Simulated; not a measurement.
# Rh8B4, a composed functional: a self-consistent calculation at fixed positions

Program: an electronic-structure code (development build), plane waves with its own PAW datasets. The cell is strained, with displaced atoms. It was generated, and needn't be a real material.

## Input

Lengths are in Å, energies in eV and positions fractional. Keys for the starting density, mixing and convergence are left out.

```yaml
crystal:
  lattice:
    - [5.563237, 0.039106, 0.008946]
    - [0.028716, 3.981441, 0.079314]
    - [0.012281, 0.148265, 7.121831]
  atoms:
    - { symbol: Rh, position: [0.18047, 0.24767, 0.586731] }
    - { symbol: Rh, position: [0.340141, 0.742661, 0.087826] }
    - { symbol: Rh, position: [0.656062, 0.223347, 0.908861] }
    - { symbol: Rh, position: [0.837269, 0.77276, 0.415469] }
    - { symbol: Rh, position: [0.024531, 0.257259, 0.205657] }
    - { symbol: Rh, position: [0.483518, 0.747462, 0.698825] }
    - { symbol: Rh, position: [0.533026, 0.266268, 0.293657] }
    - { symbol: Rh, position: [0.966518, 0.756671, 0.786161] }
    - { symbol: B, position: [0.726693, 0.248729, 0.598292] }
    - { symbol: B, position: [0.761859, 0.762935, 0.099385] }
    - { symbol: B, position: [0.232407, 0.243976, 0.906716] }
    - { symbol: B, position: [0.281001, 0.727019, 0.392767] }
kpoints:
  mp_grid: { grid: [3, 5, 3], shift: [0.0, 0.0, 0.5] }
magnetization:
  spin_polarized: false
scf:
  occupations: { method: fermi_dirac }
  lower_state_search: "off"
hamiltonian:
  pseudopotentials: { kind: paw }
  xc: { exchange: { pbe: 0.72, b88: 0.28 }, correlation: pbe }
basis:
  ecutwfc: 420
```

## Result

- Free energy: -51884.3095 eV per cell, -4323.6925 eV per atom (its zero depends on the PAW datasets)
- Energy extrapolated to zero smearing: -51884.1240 eV per cell
- Valence electrons: 148
- k-points at the start of the run: 23
- Spin: not polarised

Electrons near each atom are the smooth valence density's integral over a sphere (radii in Å: Rh 1.40, B 1.15). The spheres may overlap, only waves up to 11 Å⁻¹ are summed, and the values aren't ionic charges.

| Atom | Electrons |
|---|---|
| Rh 1 | 16.24 |
| Rh 2 | 16.33 |
| Rh 3 | 16.32 |
| Rh 4 | 16.28 |
| Rh 5 | 16.15 |
| Rh 6 | 16.21 |
| Rh 7 | 16.21 |
| Rh 8 | 16.14 |
| B 9 | 2.49 |
| B 10 | 2.48 |
| B 11 | 2.46 |
| B 12 | 2.50 |

Long-wave Fourier components of the smooth valence density, as its integral over the cell times exp(-iG·r), in electrons:

| h k l | d, Å | Re | Im |
|---|---|---|---|
| 0 0 1 | 7.117 | -1.62 | 0.25 |
| 1 0 0 | 5.563 | -2.64 | 1.38 |
| 1 0 1 | 4.389 | -8.83 | -0.86 |
| 1 0 -1 | 4.377 | -7.37 | 0.64 |
| 0 1 0 | 3.979 | 1.99 | 0.08 |
| 0 0 2 | 3.559 | -17.2 | -1.98 |
| 0 1 1 | 3.535 | -17.1 | 1.90 |
| 0 1 -1 | 3.414 | 17.3 | -3.51 |
| 1 1 0 | 3.258 | -0.21 | 4.25 |
| 1 -1 0 | 3.215 | 3.11 | 2.77 |
| 1 1 1 | 3.002 | 22.0 | -3.42 |
| 1 0 2 | 3.002 | -32.7 | -1.54 |
| 1 0 -2 | 2.994 | 30.3 | -2.44 |
| 1 -1 -1 | 2.965 | -28.0 | 0.40 |

This state isn't known to be the ground state.
